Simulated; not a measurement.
# As4ClO6K, a composed functional: a self-consistent calculation at fixed positions

Program: an electronic-structure code (development build), plane waves with its own PAW datasets. The cell is a known structure type with other elements put in, then strained and with its atoms displaced. It was generated, and needn't be a real material.

## Input

Lengths are in Å, energies in eV and positions fractional. Keys for the starting density, mixing and convergence are left out.

```yaml
crystal:
  lattice:
    - [2.645139, 4.414392, 0.159418]
    - [-2.672993, 4.430473, 0.155153]
    - [0.007274, 0.309717, 9.043271]
  atoms:
    - { symbol: As, position: [0.329414, 0.340066, 0.194916] }
    - { symbol: As, position: [0.668665, 0.66987, 0.210603] }
    - { symbol: As, position: [0.343563, 0.33258, 0.79842] }
    - { symbol: As, position: [0.670323, 0.679671, 0.785887] }
    - { symbol: Cl, position: [0.993294, 0.002281, 0.017426] }
    - { symbol: O, position: [0.506205, 0.485739, 0.31224] }
    - { symbol: O, position: [0.525998, 0.966289, 0.318615] }
    - { symbol: O, position: [0.9858, 0.507024, 0.31218] }
    - { symbol: O, position: [0.991264, 0.514439, 0.6798] }
    - { symbol: O, position: [0.483269, 0.013954, 0.671189] }
    - { symbol: O, position: [0.502475, 0.486892, 0.684812] }
    - { symbol: K, position: [0.000179, 0.980858, 0.495391] }
kpoints:
  mp_grid: { grid: [4, 4, 2], shift: [0.0, 0.0, 0.5] }
magnetization:
  spin_polarized: false
scf:
  occupations: { method: fermi_dirac }
  lower_state_search: "off"
hamiltonian:
  pseudopotentials: { kind: paw }
  xc: { exchange: { b88: 0.35, slater: 0.65 }, correlation: vwn5 }
basis:
  ecutwfc: 420
```

## Result

- Free energy: -25238.4411 eV per cell, -2103.2034 eV per atom (its zero depends on the PAW datasets)
- Energy extrapolated to zero smearing: -25238.4411 eV per cell
- Valence electrons: 112
- k-points at the start of the run: 16
- Spin: not polarised

Electrons near each atom are the smooth valence density's integral over a sphere (radii in Å: As 1.40, Cl 1.28, O 0.95, K 1.40). The spheres may overlap, only waves up to 11 Å⁻¹ are summed, and the values aren't ionic charges.

| Atom | Electrons |
|---|---|
| As 1 | 14.46 |
| As 2 | 15.83 |
| As 3 | 15.01 |
| As 4 | 15.07 |
| Cl 5 | 6.14 |
| O 6 | 5.80 |
| O 7 | 5.76 |
| O 8 | 5.79 |
| O 9 | 5.76 |
| O 10 | 5.70 |
| O 11 | 5.83 |
| K 12 | 7.79 |

Long-wave Fourier components of the smooth valence density, as its integral over the cell times exp(-iG·r), in electrons:

| h k l | d, Å | Re | Im |
|---|---|---|---|
| 0 0 1 | 9.027 | -0.59 | -1.07 |
| 0 1 0 | 4.568 | -22.3 | 2.07 |
| 1 0 0 | 4.543 | -22.9 | 2.13 |
| 0 0 2 | 4.513 | -49.3 | -2.94 |
| 1 1 0 | 4.414 | -23.4 | 2.39 |
| 0 1 1 | 4.134 | -2.95 | -2.12 |
| 1 0 1 | 4.120 | -2.41 | -3.30 |
| 1 1 1 | 4.079 | -4.54 | 0.35 |
| 0 1 -1 | 4.021 | -5.36 | -2.73 |
| 1 0 -1 | 3.998 | -4.65 | -0.32 |
| 1 1 -1 | 3.861 | -1.91 | 2.07 |
| 1 1 2 | 3.272 | 32.9 | 1.88 |
| 0 1 2 | 3.267 | 32.2 | -1.47 |
| 1 0 2 | 3.264 | 30.8 | -3.06 |

This state isn't known to be the ground state.
